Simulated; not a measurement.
# CaCN2, r2SCAN: a self-consistent calculation at fixed positions

Program: an electronic-structure code (development build), plane waves with its own PAW datasets. The cell matches entry 1539973 of the Crystallography Open Database, at 1.020 times its volume per atom.

## Input

Lengths are in Å, energies in eV and positions fractional. Keys for the starting density, mixing and convergence are left out.

```yaml
crystal:
  lattice:
    - [5.3848811, 0.0, 0.0]
    - [4.09652565, 3.49505959, 0.0]
    - [4.09652565, 1.51007164, 3.15199737]
  atoms:
    - { symbol: Ca, position: [0.0, 0.0, 0.0] }
    - { symbol: C, position: [0.5, 0.5, 0.5] }
    - { symbol: "N", position: [0.415, 0.415, 0.415] }
    - { symbol: "N", position: [0.585, 0.585, 0.585] }
kpoints:
  mp_grid: { grid: [6, 6, 6], shift: [0.5, 0.5, 0.5] }
magnetization:
  spin_polarized: false
scf:
  occupations: { method: fermi_dirac }
hamiltonian:
  pseudopotentials: { kind: paw }
  xc: r2scan
basis:
  ecutwfc: 500
```

## Result

- Free energy: -2846.9836 eV per cell, -711.7459 eV per atom (its zero depends on the PAW datasets)
- Energy extrapolated to zero smearing: -2846.9836 eV per cell
- Valence electrons: 24
- k-points at the start of the run: 28
- Spin: not polarised

Electrons near each atom are the smooth valence density's integral over a sphere (radii in Å: Ca 1.40, C 1.06, N 1.02). The spheres may overlap, only waves up to 11 Å⁻¹ are summed, and the values aren't ionic charges.

| Atom | Electrons |
|---|---|
| Ca 1 | 8.49 |
| C 2 | 5.02 |
| N 3 | 5.31 |
| N 4 | 5.31 |

Long-wave Fourier components of the smooth valence density, as its integral over the cell times exp(-iG·r), in electrons:

| h k l | d, Å | Re | Im |
|---|---|---|---|
| 1 1 1 | 4.937 | 4.91 | 0.00 |
| 0 0 1 | 3.152 | -2.65 | 0.00 |
| 0 1 0 | 3.152 | -2.65 | 0.00 |
| 1 0 0 | 3.152 | -2.65 | 0.00 |
| 1 1 0 | 2.958 | 11.0 | 0.00 |
| 0 1 1 | 2.958 | 11.0 | 0.00 |
| 1 0 1 | 2.958 | 11.0 | 0.00 |
| 2 2 2 | 2.468 | 0.53 | 0.00 |
| 1 2 1 | 2.432 | 3.19 | 0.00 |
| 1 1 2 | 2.432 | 3.19 | 0.00 |
| 2 1 1 | 2.432 | 3.19 | 0.00 |
| 2 2 1 | 2.182 | 7.12 | 0.00 |
| 1 2 2 | 2.182 | 7.12 | 0.00 |
| 2 1 2 | 2.182 | 7.12 | 0.00 |

This state isn't known to be the ground state.
